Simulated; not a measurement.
# P2K6, r2SCAN: a self-consistent calculation at fixed positions

Program: an electronic-structure code (development build), plane waves with its own PAW datasets. The cell is a known structure type with other elements put in, at an estimated volume. It was generated, and needn't be a real material.

## Input

Lengths are in Å, energies in eV and positions fractional. Keys for the starting density, mixing and convergence are left out.

```yaml
crystal:
  lattice:
    - [5.724377, 0.0, 0.0]
    - [-2.862189, 4.95746, 0.0]
    - [0.0, 0.0, 10.149136]
  atoms:
    - { symbol: P, position: [0.3333, 0.6667, 0.25] }
    - { symbol: P, position: [0.6666, 0.3333, 0.75] }
    - { symbol: K, position: [0.0, 0.0, 0.25] }
    - { symbol: K, position: [0.0, 0.0, 0.75] }
    - { symbol: K, position: [0.3333, 0.6667, 0.5833] }
    - { symbol: K, position: [0.6666, 0.3333, 0.0833] }
    - { symbol: K, position: [0.3333, 0.6667, 0.9167] }
    - { symbol: K, position: [0.6667, 0.3334, 0.4167] }
kpoints:
  mp_grid: { grid: [4, 4, 2], shift: [0.0, 0.0, 0.5] }
magnetization:
  spin_polarized: false
scf:
  occupations: { method: cold, width: 0.1609 }
  lower_state_search: "off"
hamiltonian:
  pseudopotentials: { kind: paw }
  xc: r2scan
basis:
  ecutwfc: 500
```

## Result

- Free energy: -10775.9919 eV per cell, -1346.9990 eV per atom (its zero depends on the PAW datasets)
- Energy extrapolated to zero smearing: -10775.9919 eV per cell
- Valence electrons: 64
- k-points at the start of the run: 16
- Spin: not polarised

Electrons near each atom are the smooth valence density's integral over a sphere (radii in Å: P 1.39, K 1.40). The spheres may overlap, only waves up to 11 Å⁻¹ are summed, and the values aren't ionic charges.

| Atom | Electrons |
|---|---|
| P 1 | 4.21 |
| P 2 | 4.21 |
| K 3 | 7.86 |
| K 4 | 7.86 |
| K 5 | 7.84 |
| K 6 | 7.84 |
| K 7 | 7.84 |
| K 8 | 7.84 |

Long-wave Fourier components of the smooth valence density, as its integral over the cell times exp(-iG·r), in electrons:

| h k l | d, Å | Re | Im |
|---|---|---|---|
| 0 0 2 | 5.075 | -8.09 | 0.00 |
| 0 1 0 | 4.957 | -3.97 | 0.00 |
| 1 -1 0 | 4.957 | -3.98 | -0.01 |
| 1 0 0 | 4.957 | -3.97 | 0.00 |
| 0 1 1 | 4.455 | -5.31 | 0.00 |
| 0 1 -1 | 4.455 | 5.31 | 0.00 |
| 1 -1 1 | 4.455 | -5.31 | 0.00 |
| 1 -1 -1 | 4.455 | 5.31 | 0.00 |
| 1 0 1 | 4.455 | 5.31 | 0.00 |
| 1 0 -1 | 4.455 | -5.31 | 0.00 |
| 0 1 2 | 3.546 | -14.9 | 0.00 |
| 0 1 -2 | 3.546 | -14.9 | 0.00 |
| 1 -1 2 | 3.546 | -14.9 | 0.00 |
| 1 -1 -2 | 3.546 | -14.9 | 0.00 |

This state isn't known to be the ground state.
